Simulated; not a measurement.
# NBiCa3, r2SCAN: a self-consistent calculation at fixed positions

Program: an electronic-structure code (development build), plane waves with its own PAW datasets. The cell is strained, with displaced atoms. It was generated, and needn't be a real material.

## Input

Lengths are in Å, energies in eV and positions fractional. Keys for the starting density, mixing and convergence are left out.

```yaml
crystal:
  lattice:
    - [4.828124, -0.003556, 0.001421]
    - [-0.003556, 4.833444, 0.003158]
    - [0.001421, 0.003158, 4.83056]
  atoms:
    - { symbol: "N", position: [0.463215, 0.509757, 0.536351] }
    - { symbol: Bi, position: [0.018818, 0.011872, 0.997935] }
    - { symbol: Ca, position: [0.025447, 0.559824, 0.48481] }
    - { symbol: Ca, position: [0.508894, 0.973948, 0.473326] }
    - { symbol: Ca, position: [0.48601, 0.515313, 0.961248] }
kpoints:
  mp_grid: { grid: [4, 4, 4], shift: [0.5, 0.0, 0.0] }
magnetization:
  spin_polarized: false
scf:
  occupations: { method: fermi_dirac }
  lower_state_search: "off"
hamiltonian:
  pseudopotentials: { kind: paw }
  xc: r2scan
basis:
  ecutwfc: 500
```

## Result

- Free energy: -18266.0224 eV per cell, -3653.2045 eV per atom (its zero depends on the PAW datasets)
- Energy extrapolated to zero smearing: -18266.0223 eV per cell
- Valence electrons: 50
- k-points at the start of the run: 32
- Spin: not polarised

Electrons near each atom are the smooth valence density's integral over a sphere (radii in Å: N 1.02, Bi 1.40, Ca 1.40). The spheres may overlap, only waves up to 11 Å⁻¹ are summed, and the values aren't ionic charges.

| Atom | Electrons |
|---|---|
| N 1 | 4.89 |
| Bi 2 | 13.08 |
| Ca 3 | 8.67 |
| Ca 4 | 8.57 |
| Ca 5 | 8.74 |

Long-wave Fourier components of the smooth valence density, as the integral over the cell of the density times exp(-iG·r), in electrons:

| h k l | d, Å | Re | Im |
|---|---|---|---|
| 0 1 0 | 4.833 | -0.25 | 4.21 |
| 0 0 1 | 4.831 | -0.60 | 1.05 |
| 1 0 0 | 4.828 | -0.68 | -3.91 |
| 0 1 1 | 3.419 | 6.90 | -6.37 |
| 1 -1 0 | 3.418 | 6.95 | 1.93 |
| 1 0 1 | 3.416 | 7.13 | -1.88 |
| 0 1 -1 | 3.414 | 6.49 | -0.84 |
| 1 0 -1 | 3.414 | 6.50 | 1.76 |
| 1 1 0 | 3.413 | 7.61 | 1.40 |
| 1 -1 -1 | 2.791 | 19.8 | -3.76 |
| 1 -1 1 | 2.790 | 19.0 | 3.10 |
| 1 1 1 | 2.789 | 18.8 | -0.69 |
| 1 1 -1 | 2.786 | 18.7 | -7.53 |
| 0 2 0 | 2.417 | 20.8 | -3.86 |

This state isn't known to be the ground state.
